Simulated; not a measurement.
# YbNi, r2SCAN: a self-consistent calculation at fixed positions

Program: an electronic-structure code (development build), plane waves with its own PAW datasets. The cell is a known structure type with other elements put in, then strained and with its atoms displaced. It was generated, and needn't be a real material.

## Input

Lengths are in Å, energies in eV and positions fractional. Keys for the starting density, mixing and convergence are left out.

```yaml
crystal:
  lattice:
    - [3.122243, 0.056494, -0.034517]
    - [0.056494, 3.050945, 0.041288]
    - [-0.034517, 0.041288, 3.259723]
  atoms:
    - { symbol: Yb, position: [0.491146, 0.503887, 0.483513] }
    - { symbol: Ni, position: [0.027165, 0.994974, 0.984062] }
kpoints:
  mp_grid: { grid: [6, 6, 6], shift: [0.5, 0.5, 0.0] }
magnetization:
  spin_polarized: false
scf:
  occupations: { method: fermi_dirac }
  lower_state_search: standard
hamiltonian:
  pseudopotentials: { kind: paw }
  xc: r2scan
basis:
  ecutwfc: 500
```

## Result

- Free energy: -19651.2181 eV per cell, -9825.6090 eV per atom (its zero depends on the PAW datasets)
- Energy extrapolated to zero smearing: -19651.1565 eV per cell
- Valence electrons: 42
- k-points at the start of the run: 108
- Spin: not polarised

Electrons near each atom are the smooth valence density's integral over a sphere (radii in Å: Yb 1.40, Ni 1.38). The spheres may overlap, only waves up to 11 Å⁻¹ are summed, and the values aren't ionic charges.

| Atom | Electrons |
|---|---|
| Yb 1 | 22.42 |
| Ni 2 | 17.86 |

Long-wave Fourier components of the smooth valence density, as its integral over the cell times exp(-iG·r), in electrons:

| h k l | d, Å | Re | Im |
|---|---|---|---|
| 0 0 1 | 3.258 | -3.00 | -0.36 |
| 1 0 0 | 3.120 | -3.06 | -3.31 |
| 0 1 0 | 3.049 | -2.81 | 0.84 |
| 1 0 -1 | 2.279 | 24.6 | -3.75 |
| 0 1 1 | 2.256 | 24.7 | 2.57 |
| 1 0 1 | 2.229 | 24.4 | 1.28 |
| 1 1 0 | 2.222 | 24.4 | -1.17 |
| 0 1 -1 | 2.197 | 24.2 | -2.43 |
| 1 -1 0 | 2.141 | 23.5 | -1.22 |
| 1 1 1 | 1.839 | -1.03 | -1.83 |
| 1 1 -1 | 1.833 | -1.35 | -1.51 |
| 1 -1 -1 | 1.818 | -1.50 | -2.61 |
| 1 -1 1 | 1.762 | -0.80 | -2.82 |
| 0 0 2 | 1.629 | 17.3 | 3.58 |

This state isn't known to be the ground state.
